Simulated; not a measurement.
# Hg12Pr2, r2SCAN: a self-consistent calculation at fixed positions

Program: an electronic-structure code (development build), plane waves with its own PAW datasets. The cell is a known structure type with other elements put in, then strained and with its atoms displaced. It was generated, and needn't be a real material.

## Input

Lengths are in Å, energies in eV and positions fractional. Keys for the starting density, mixing and convergence are left out.

```yaml
crystal:
  lattice:
    - [4.201919, 4.364518, -0.009452]
    - [4.22121, -4.38386, -0.026728]
    - [1.801959, -0.023961, -10.161409]
  atoms:
    - { symbol: Hg, position: [0.835298, 0.950741, 0.636756] }
    - { symbol: Hg, position: [0.104538, 0.166521, 0.861381] }
    - { symbol: Hg, position: [0.185177, 0.103241, 0.370845] }
    - { symbol: Hg, position: [0.935694, 0.843634, 0.124223] }
    - { symbol: Hg, position: [0.587646, 0.105096, 0.845555] }
    - { symbol: Hg, position: [0.839782, 0.455741, 0.651148] }
    - { symbol: Hg, position: [0.487467, 0.866555, 0.117351] }
    - { symbol: Hg, position: [0.222623, 0.524326, 0.391479] }
    - { symbol: Pr, position: [0.324886, 0.682846, 0.718893] }
    - { symbol: Pr, position: [0.691832, 0.337532, 0.28088] }
    - { symbol: Hg, position: [0.395439, 0.174244, 0.624757] }
    - { symbol: Hg, position: [0.752679, 0.629457, 0.930869] }
    - { symbol: Hg, position: [0.577606, 0.75537, 0.401905] }
    - { symbol: Hg, position: [0.267185, 0.369383, 0.095867] }
kpoints:
  mp_grid: { grid: [3, 3, 2], shift: [0.5, 0.0, 0.0] }
magnetization:
  spin_polarized: false
scf:
  occupations: { method: fermi_dirac }
  lower_state_search: standard
hamiltonian:
  pseudopotentials: { kind: paw }
  xc: r2scan
basis:
  ecutwfc: 500
```

## Result

- Free energy: -179828.4077 eV per cell, -12844.8863 eV per atom (its zero depends on the PAW datasets)
- Energy extrapolated to zero smearing: -179827.9582 eV per cell
- Valence electrons: 266
- k-points at the start of the run: 10
- Spin: not polarised

Electrons near each atom are the smooth valence density's integral over a sphere (radii in Å: Hg 1.40, Pr 1.40). The spheres may overlap, only waves up to 11 Å⁻¹ are summed, and the values aren't ionic charges.

| Atom | Electrons |
|---|---|
| Hg 1 | 18.62 |
| Hg 2 | 18.60 |
| Hg 3 | 18.64 |
| Hg 4 | 18.60 |
| Hg 5 | 18.69 |
| Hg 6 | 18.59 |
| Hg 7 | 18.61 |
| Hg 8 | 18.73 |
| Pr 9 | 10.34 |
| Pr 10 | 10.33 |
| Hg 11 | 18.72 |
| Hg 12 | 18.58 |
| Hg 13 | 18.71 |
| Hg 14 | 18.55 |

Long-wave Fourier components of the smooth valence density, as its integral over the cell times exp(-iG·r), in electrons:

| h k l | d, Å | Re | Im |
|---|---|---|---|
| 0 0 1 | 10.153 | -1.41 | 7.84 |
| 0 1 0 | 6.028 | 15.9 | -3.24 |
| 1 0 0 | 6.005 | -13.2 | -1.51 |
| 0 1 1 | 5.514 | 30.9 | 17.2 |
| 1 0 1 | 5.483 | -25.0 | 15.8 |
| 0 0 2 | 5.077 | -6.90 | -4.49 |
| 0 1 -1 | 4.905 | -17.8 | -4.72 |
| 1 0 -1 | 4.903 | 30.9 | 4.60 |
| 1 -1 0 | 4.374 | 33.1 | 10.5 |
| 0 1 2 | 4.165 | 2.48 | 8.19 |
| 1 0 2 | 4.145 | 11.8 | -7.92 |
| 1 1 0 | 4.144 | -46.5 | -4.70 |
| 1 1 1 | 4.102 | -12.3 | -0.23 |
| 1 -1 -1 | 4.023 | -8.99 | 10.1 |

This state isn't known to be the ground state.
